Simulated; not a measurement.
# Hg2Se, PBE: a self-consistent calculation at fixed positions

Program: an electronic-structure code (development build), plane waves with its own PAW datasets. The cell is a crystal's, with a point defect. It was generated, and needn't be a real material.

## Input

Lengths are in Å, energies in eV and positions fractional. Keys for the starting density, mixing and convergence are left out.

```yaml
crystal:
  lattice:
    - [-3.069844, 0.012577, 3.200015]
    - [2.951732, 0.043132, 3.081902]
    - [0.030555, 6.054618, 0.055708]
  atoms:
    - { symbol: Hg, position: [0.997006, 0.984631, 0.998461] }
    - { symbol: Hg, position: [0.492876, 0.503925, 0.495423] }
    - { symbol: Se, position: [0.509881, 0.985551, 0.742827] }
kpoints:
  mp_grid: { grid: [4, 4, 3], shift: [0.5, 0.5, 0.5] }
magnetization:
  spin_polarized: false
scf:
  occupations: { method: fermi_dirac }
  lower_state_search: "off"
hamiltonian:
  pseudopotentials: { kind: paw }
  xc: pbe
basis:
  ecutwfc: 420
```

## Result

- Free energy: -33095.0448 eV per cell, -11031.6816 eV per atom (its zero depends on the PAW datasets)
- Energy extrapolated to zero smearing: -33095.0134 eV per cell
- Valence electrons: 56
- k-points at the start of the run: 24
- Spin: not polarised

Electrons near each atom are the smooth valence density's integral over a sphere (radii in Å: Hg 1.40, Se 1.40). The spheres may overlap, only waves up to 11 Å⁻¹ are summed, and the values aren't ionic charges.

| Atom | Electrons |
|---|---|
| Hg 1 | 18.49 |
| Hg 2 | 18.53 |
| Se 3 | 14.98 |

Long-wave Fourier components of the smooth valence density, as its integral over the cell times exp(-iG·r), in electrons:

| h k l | d, Å | Re | Im |
|---|---|---|---|
| 0 0 1 | 6.054 | -0.62 | 13.9 |
| 1 0 0 | 4.430 | -13.1 | 0.40 |
| 0 1 0 | 4.263 | 12.9 | 3.07 |
| 1 0 1 | 3.584 | 28.1 | -10.6 |
| 1 0 -1 | 3.567 | 29.6 | 12.3 |
| 0 1 1 | 3.519 | 26.4 | 13.3 |
| 0 1 -1 | 3.453 | 28.2 | -11.3 |
| 1 1 0 | 3.139 | 14.7 | 1.44 |
| 0 0 2 | 3.027 | 14.2 | -0.05 |
| 1 -1 0 | 3.009 | 14.3 | 1.55 |
| 1 1 1 | 2.808 | 0.70 | -9.43 |
| 1 1 -1 | 2.766 | 0.11 | 11.6 |
| 1 -1 -1 | 2.706 | 1.95 | 8.39 |
| 1 -1 1 | 2.683 | -1.04 | -11.8 |

This state isn't known to be the ground state.
